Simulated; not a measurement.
# Cl12Bi4, LDA: a self-consistent calculation at fixed positions

Program: an electronic-structure code (development build), plane waves with its own PAW datasets. The cell matches entry 1534823 of the Crystallography Open Database, at 1.000 times its volume per atom.

## Input

Lengths are in Å, energies in eV and positions fractional. Keys for the starting density, mixing and convergence are left out.

```yaml
crystal:
  lattice:
    - [7.66912586, 0.0, 0.0]
    - [0.0, 9.15895605, 0.0]
    - [0.0, 0.0, 6.27928428]
  atoms:
    - { symbol: Cl, position: [0.0564, 0.7483, 0.3489] }
    - { symbol: Cl, position: [0.5564, 0.7483, 0.1511] }
    - { symbol: Cl, position: [0.4436, 0.2483, 0.8489] }
    - { symbol: Cl, position: [0.9436, 0.2483, 0.6511] }
    - { symbol: Cl, position: [0.1747, 0.9351, 0.8546] }
    - { symbol: Cl, position: [0.6747, 0.9351, 0.6454] }
    - { symbol: Cl, position: [0.3253, 0.4351, 0.3546] }
    - { symbol: Cl, position: [0.8253, 0.4351, 0.1454] }
    - { symbol: Bi, position: [0.9534, 0.75, 0.9772] }
    - { symbol: Bi, position: [0.4534, 0.75, 0.5228] }
    - { symbol: Bi, position: [0.5466, 0.25, 0.4772] }
    - { symbol: Bi, position: [0.0466, 0.25, 0.0228] }
    - { symbol: Cl, position: [0.1766, 0.5652, 0.8545] }
    - { symbol: Cl, position: [0.6766, 0.5652, 0.6455] }
    - { symbol: Cl, position: [0.3234, 0.0652, 0.3545] }
    - { symbol: Cl, position: [0.8234, 0.0652, 0.1455] }
kpoints:
  mp_grid: { grid: [3, 2, 3], shift: [0.5, 0.0, 0.0] }
magnetization:
  spin_polarized: false
scf:
  occupations: { method: fermi_dirac }
  lower_state_search: "off"
hamiltonian:
  pseudopotentials: { kind: paw }
  xc: lda
basis:
  ecutwfc: 420
```

## Result

- Free energy: -60886.5594 eV per cell, -3805.4100 eV per atom (its zero depends on the PAW datasets)
- Energy extrapolated to zero smearing: -60886.5594 eV per cell
- Valence electrons: 144
- k-points at the start of the run: 8
- Spin: not polarised

Electrons near each atom are the smooth valence density's integral over a sphere (radii in Å: Cl 1.28, Bi 1.40). The spheres may overlap, only waves up to 11 Å⁻¹ are summed, and the values aren't ionic charges.

| Atom | Electrons |
|---|---|
| Cl 1 | 6.17 |
| Cl 2 | 6.17 |
| Cl 3 | 6.17 |
| Cl 4 | 6.17 |
| Cl 5 | 6.16 |
| Cl 6 | 6.16 |
| Cl 7 | 6.16 |
| Cl 8 | 6.16 |
| Bi 9 | 12.65 |
| Bi 10 | 12.65 |
| Bi 11 | 12.65 |
| Bi 12 | 12.65 |
| Cl 13 | 6.16 |
| Cl 14 | 6.16 |
| Cl 15 | 6.16 |
| Cl 16 | 6.16 |

Long-wave Fourier components of the smooth valence density, as its integral over the cell times exp(-iG·r), in electrons:

| h k l | d, Å | Re | Im |
|---|---|---|---|
| 0 1 1 | 5.179 | -2.35 | 0.20 |
| 0 1 -1 | 5.179 | 2.35 | -0.20 |
| 1 0 1 | 4.859 | 42.1 | 0.00 |
| 1 0 -1 | 4.859 | 42.1 | 0.00 |
| 0 2 0 | 4.580 | -35.3 | -0.50 |
| 1 1 1 | 4.292 | -7.08 | 0.00 |
| 1 1 -1 | 4.292 | -7.08 | 0.00 |
| 1 -1 1 | 4.292 | 7.08 | 0.00 |
| 1 -1 -1 | 4.292 | 7.08 | 0.00 |
| 2 0 0 | 3.835 | 24.4 | 0.00 |
| 2 1 0 | 3.537 | 1.91 | -0.11 |
| 2 -1 0 | 3.537 | -1.91 | -0.11 |
| 1 2 1 | 3.333 | -18.1 | 0.25 |
| 1 2 -1 | 3.333 | -18.1 | 0.25 |

This state isn't known to be the ground state.
